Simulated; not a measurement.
# SnMnNi2, r2SCAN: a self-consistent calculation at fixed positions

Program: an electronic-structure code (development build), plane waves with its own PAW datasets. The cell is a known structure type with other elements put in, then strained and with its atoms displaced. It was generated, and needn't be a real material.

## Input

Lengths are in Å, energies in eV and positions fractional. Keys for the starting density, mixing and convergence are left out.

```yaml
crystal:
  lattice:
    - [-0.011157, 2.976501, 3.034283]
    - [2.952394, 0.032333, 2.990793]
    - [2.95126, 2.931877, 0.033468]
  atoms:
    - { symbol: Sn, position: [0.0242, 0.058614, 0.934707] }
    - { symbol: Mn, position: [0.497821, 0.502718, 0.478752] }
    - { symbol: Ni, position: [0.228861, 0.238422, 0.236206] }
    - { symbol: Ni, position: [0.745774, 0.811818, 0.714534] }
kpoints:
  mp_grid: { grid: [5, 5, 5], shift: [0.0, 0.5, 0.5] }
magnetization:
  spin_polarized: false
scf:
  occupations: { method: fermi_dirac }
  lower_state_search: "off"
hamiltonian:
  pseudopotentials: { kind: paw }
  xc: r2scan
basis:
  ecutwfc: 500
```

## Result

- Free energy: -21631.5368 eV per cell, -5407.8842 eV per atom (its zero depends on the PAW datasets)
- Energy extrapolated to zero smearing: -21631.4122 eV per cell
- Valence electrons: 65
- k-points at the start of the run: 63
- Spin: not polarised

Electrons near each atom are the smooth valence density's integral over a sphere (radii in Å: Sn 1.40, Mn 1.40, Ni 1.38). The spheres may overlap, only waves up to 11 Å⁻¹ are summed, and the values aren't ionic charges.

| Atom | Electrons |
|---|---|
| Sn 1 | 12.70 |
| Mn 2 | 14.71 |
| Ni 3 | 18.05 |
| Ni 4 | 18.01 |

Long-wave Fourier components of the smooth valence density, as its integral over the cell times exp(-iG·r), in electrons:

| h k l | d, Å | Re | Im |
|---|---|---|---|
| 1 0 0 | 3.460 | -0.72 | -1.43 |
| 1 1 1 | 3.443 | -8.34 | -2.95 |
| 0 1 0 | 3.393 | 3.74 | -4.11 |
| 0 0 1 | 3.391 | -4.78 | 1.81 |
| 1 1 0 | 2.995 | -8.67 | -2.06 |
| 0 1 1 | 2.957 | -8.48 | 1.64 |
| 1 0 1 | 2.937 | -8.40 | -2.74 |
| 2 1 1 | 2.125 | 34.2 | 3.00 |
| 1 0 -1 | 2.108 | 34.2 | -5.52 |
| 1 2 1 | 2.101 | 32.3 | -3.26 |
| 1 -1 0 | 2.088 | 34.0 | 6.46 |
| 1 1 2 | 2.080 | 33.5 | 8.54 |
| 0 1 -1 | 2.070 | 31.1 | -11.3 |
| 2 1 0 | 1.816 | -9.57 | -2.92 |

This state isn't known to be the ground state.
